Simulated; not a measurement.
# F6Rb2KCr, revPBE: a self-consistent calculation at fixed positions

Program: an electronic-structure code (development build), plane waves with its own PAW datasets. The cell is strained, with displaced atoms. It was generated, and needn't be a real material.

## Input

Lengths are in Å, energies in eV and positions fractional. Keys for the starting density, mixing and convergence are left out.

```yaml
crystal:
  lattice:
    - [-0.005935, 4.438067, 4.465734]
    - [4.478211, -0.012849, 4.472648]
    - [4.496236, 4.463007, -0.030875]
  atoms:
    - { symbol: F, position: [0.779223, 0.221874, 0.217983] }
    - { symbol: F, position: [0.217947, 0.790404, 0.21886] }
    - { symbol: F, position: [0.220805, 0.782764, 0.790997] }
    - { symbol: F, position: [0.775978, 0.224457, 0.77472] }
    - { symbol: F, position: [0.219835, 0.21832, 0.780707] }
    - { symbol: F, position: [0.771678, 0.792484, 0.233188] }
    - { symbol: Rb, position: [0.258986, 0.244428, 0.236595] }
    - { symbol: Rb, position: [0.743039, 0.730704, 0.760719] }
    - { symbol: K, position: [0.503582, 0.492514, 0.505134] }
    - { symbol: Cr, position: [0.011165, 0.992345, 0.996579] }
kpoints:
  mp_grid: { grid: [4, 4, 4], shift: [0.0, 0.5, 0.5] }
magnetization:
  spin_polarized: false
scf:
  occupations: { method: gaussian, width: 0.0348 }
  lower_state_search: "off"
hamiltonian:
  pseudopotentials: { kind: paw }
  xc: revpbe
basis:
  ecutwfc: 420
```

## Result

- Free energy: -16334.3763 eV per cell, -1633.4376 eV per atom (its zero depends on the PAW datasets)
- Energy extrapolated to zero smearing: -16334.3540 eV per cell
- Valence electrons: 83
- k-points at the start of the run: 32
- Spin: not polarised

Electrons near each atom are the smooth valence density's integral over a sphere (radii in Å: F 0.96, Rb 1.40, K 1.40, Cr 1.40). The spheres may overlap, only waves up to 11 Å⁻¹ are summed, and the values aren't ionic charges.

| Atom | Electrons |
|---|---|
| F 1 | 6.70 |
| F 2 | 6.72 |
| F 3 | 6.73 |
| F 4 | 6.70 |
| F 5 | 6.71 |
| F 6 | 6.71 |
| Rb 7 | 7.45 |
| Rb 8 | 7.46 |
| K 9 | 7.94 |
| Cr 10 | 13.99 |

Long-wave Fourier components of the smooth valence density, as its integral over the cell times exp(-iG·r), in electrons:

| h k l | d, Å | Re | Im |
|---|---|---|---|
| 0 0 1 | 5.198 | 12.9 | 0.34 |
| 0 1 0 | 5.170 | 12.3 | -0.14 |
| 1 0 0 | 5.160 | 10.9 | -0.48 |
| 1 1 1 | 5.151 | 13.1 | -0.26 |
| 0 1 1 | 4.490 | 19.6 | -1.02 |
| 1 1 0 | 4.484 | 19.6 | -1.41 |
| 1 0 1 | 4.457 | 19.3 | -1.98 |
| 1 0 -1 | 3.182 | 13.9 | -2.02 |
| 0 1 -1 | 3.175 | 14.0 | 2.05 |
| 1 1 2 | 3.167 | 14.1 | 0.29 |
| 1 2 1 | 3.165 | 14.6 | 2.90 |
| 1 -1 0 | 3.159 | 13.9 | -2.40 |
| 2 1 1 | 3.148 | 13.8 | -0.53 |
| 1 1 -1 | 2.714 | 1.76 | -0.98 |

This state isn't known to be the ground state.
